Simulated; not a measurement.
# Co2V4O8, PBE +U: a self-consistent calculation at fixed positions

Program: an electronic-structure code (development build), plane waves with its own PAW datasets. The cell is a known structure type with other elements put in, at an estimated volume. It was generated, and needn't be a real material.

## Input

Lengths are in Å, energies in eV and positions fractional. Keys for the starting density, mixing and convergence are left out.

```yaml
crystal:
  lattice:
    - [-3.0673738, 3.0673738, 3.92416845]
    - [3.0673738, -3.0673738, 3.92416845]
    - [3.0673738, 3.0673738, -3.92416845]
  atoms:
    - { symbol: Co, position: [0.125, 0.875, 0.25] }
    - { symbol: Co, position: [0.875, 0.125, 0.75] }
    - { symbol: V, position: [0.0, 0.5, 0.5] }
    - { symbol: V, position: [0.5, 0.5, 0.5] }
    - { symbol: V, position: [0.5, 0.5, 0.0] }
    - { symbol: V, position: [0.5, 0.0, 0.0] }
    - { symbol: O, position: [0.7106, 0.2413, 0.4693] }
    - { symbol: O, position: [0.2413, 0.272, 0.5307] }
    - { symbol: O, position: [0.272, 0.2413, 0.0307] }
    - { symbol: O, position: [0.2413, 0.7106, 0.9693] }
    - { symbol: O, position: [0.2894, 0.7587, 0.5307] }
    - { symbol: O, position: [0.7587, 0.2894, 0.0307] }
    - { symbol: O, position: [0.728, 0.7587, 0.9693] }
    - { symbol: O, position: [0.7587, 0.728, 0.4693] }
kpoints:
  mp_grid: { grid: [4, 4, 4], shift: [0.0, 0.0, 0.0] }
magnetization:
  spin_polarized: true
scf:
  occupations: { method: fermi_dirac, width: 0.0633 }
hamiltonian:
  pseudopotentials: { kind: paw }
  xc: pbe
  hubbard:
    projectors: all-electron-ortho-atomic
    sites:
      - { species: Co, l: d, u: 5.36, j: 0.59 }
      - { species: V, l: d, u: 2.72, j: 0.52 }
basis:
  ecutwfc: 420
```

## Result

- Free energy: -26439.7723 eV per cell, -1888.5552 eV per atom (its zero depends on the PAW datasets)
- Energy extrapolated to zero smearing: -26439.7723 eV per cell
- Valence electrons: 134
- k-points at the start of the run: 36 (the crystal's symmetry wasn't imposed)
- Spin: collinear
- Total spin moment of the cell: about -2.0 μB

Electrons near each atom are the smooth valence density's integral over a sphere (radii in Å: Co 1.39, V 1.40, O 0.95). The spheres may overlap, only waves up to 11 Å⁻¹ are summed, and the values aren't ionic charges. The spin moments are the program's own, from other spheres that don't overlap.

| Atom | Electrons | Spin moment, μB |
|---|---|---|
| Co 1 | 16.79 | 2.45 |
| Co 2 | 16.79 | 2.45 |
| V 3 | 12.70 | -1.50 |
| V 4 | 12.70 | -1.50 |
| V 5 | 12.70 | -1.50 |
| V 6 | 12.70 | -1.50 |
| O 7 | 5.77 | 0.02 |
| O 8 | 5.77 | 0.02 |
| O 9 | 5.77 | 0.02 |
| O 10 | 5.77 | 0.02 |
| O 11 | 5.77 | 0.02 |
| O 12 | 5.77 | 0.02 |
| O 13 | 5.77 | 0.02 |
| O 14 | 5.77 | 0.02 |

Long-wave Fourier components of the smooth valence density, as its integral over the cell times exp(-iG·r), in electrons:

| h k l | d, Å | Re | Im |
|---|---|---|---|
| 1 0 -1 | 4.833 | -3.25 | 0.00 |
| 0 1 0 | 4.833 | -3.25 | 0.00 |
| 0 1 -1 | 4.833 | 3.25 | 0.00 |
| 1 0 0 | 4.833 | -3.25 | 0.00 |
| 1 -1 1 | 3.067 | -26.5 | 0.00 |
| 1 -1 -1 | 3.067 | 26.5 | 0.00 |
| 0 2 -1 | 2.910 | -23.8 | 0.00 |
| 1 1 0 | 2.910 | 23.8 | 0.00 |
| 1 1 -2 | 2.910 | -23.8 | 0.00 |
| 2 0 -1 | 2.910 | 23.8 | 0.00 |
| 2 -1 -1 | 2.590 | 27.1 | 0.00 |
| 0 1 1 | 2.590 | 27.1 | 0.00 |
| 0 1 -2 | 2.590 | -27.1 | 0.00 |
| 1 0 -2 | 2.590 | -27.1 | 0.00 |

This state isn't known to be the ground state.
